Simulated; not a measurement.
# O8Tb4, r2SCAN: a self-consistent calculation at fixed positions

Program: an electronic-structure code (development build), plane waves with its own PAW datasets. The cell is strained, with displaced atoms. It was generated, and needn't be a real material.

## Input

Lengths are in Å, energies in eV and positions fractional. Keys for the starting density, mixing and convergence are left out.

```yaml
crystal:
  lattice:
    - [-5.156249, 2.578895, 2.57693]
    - [2.579033, -2.579792, 5.156573]
    - [2.578105, 2.578858, -3.0e-06]
  atoms:
    - { symbol: O, position: [0.145673, 0.188899, 0.604703] }
    - { symbol: O, position: [0.138125, 0.699254, 0.026546] }
    - { symbol: O, position: [0.633598, 0.942968, 0.8154] }
    - { symbol: O, position: [0.612747, 0.448127, 0.265699] }
    - { symbol: O, position: [0.365597, 0.566108, 0.623358] }
    - { symbol: O, position: [0.367123, 0.092227, 0.16908] }
    - { symbol: O, position: [0.858951, 0.284469, 0.908984] }
    - { symbol: O, position: [0.873114, 0.782359, 0.416185] }
    - { symbol: Tb, position: [0.978784, 0.002335, 0.022752] }
    - { symbol: Tb, position: [0.005098, 0.493136, 0.505997] }
    - { symbol: Tb, position: [0.478897, 0.741, 0.224484] }
    - { symbol: Tb, position: [0.50375, 0.269167, 0.722977] }
kpoints:
  mp_grid: { grid: [3, 3, 5], shift: [0.0, 0.0, 0.0] }
magnetization:
  spin_polarized: false
scf:
  occupations: { method: fermi_dirac, width: 0.036 }
  lower_state_search: standard
hamiltonian:
  pseudopotentials: { kind: paw }
  xc: r2scan
basis:
  ecutwfc: 500
```

## Result

- Free energy: -44365.6491 eV per cell, -3697.1374 eV per atom (its zero depends on the PAW datasets)
- Energy extrapolated to zero smearing: -44365.6208 eV per cell
- Valence electrons: 124
- k-points at the start of the run: 23
- Spin: not polarised

Electrons near each atom are the smooth valence density's integral over a sphere (radii in Å: O 0.95, Tb 1.40). The spheres may overlap, only waves up to 11 Å⁻¹ are summed, and the values aren't ionic charges.

| Atom | Electrons |
|---|---|
| O 1 | 5.72 |
| O 2 | 5.77 |
| O 3 | 5.74 |
| O 4 | 5.77 |
| O 5 | 5.83 |
| O 6 | 5.66 |
| O 7 | 5.81 |
| O 8 | 5.72 |
| Tb 9 | 17.27 |
| Tb 10 | 17.15 |
| Tb 11 | 17.29 |
| Tb 12 | 17.31 |

Long-wave Fourier components of the smooth valence density, as its integral over the cell times exp(-iG·r), in electrons:

| h k l | d, Å | Re | Im |
|---|---|---|---|
| 0 1 0 | 6.220 | -3.11 | -1.36 |
| 1 0 0 | 5.954 | -1.02 | -1.02 |
| 1 -1 0 | 4.733 | 1.73 | 2.51 |
| 1 1 0 | 3.969 | 4.81 | 3.08 |
| 0 0 1 | 3.487 | 0.98 | -0.20 |
| 1 0 -1 | 3.486 | 1.16 | 2.23 |
| 0 1 -1 | 3.110 | 1.49 | 3.05 |
| 0 2 0 | 3.110 | -3.02 | -1.77 |
| 1 -1 -1 | 3.110 | 1.16 | 5.88 |
| 1 -2 0 | 2.978 | 44.3 | 3.92 |
| 1 1 -1 | 2.977 | 45.7 | 0.23 |
| 0 1 1 | 2.977 | 49.7 | 1.81 |
| 2 0 0 | 2.977 | 41.4 | 4.88 |
| 2 -1 0 | 2.889 | -0.75 | 3.14 |

This state isn't known to be the ground state.
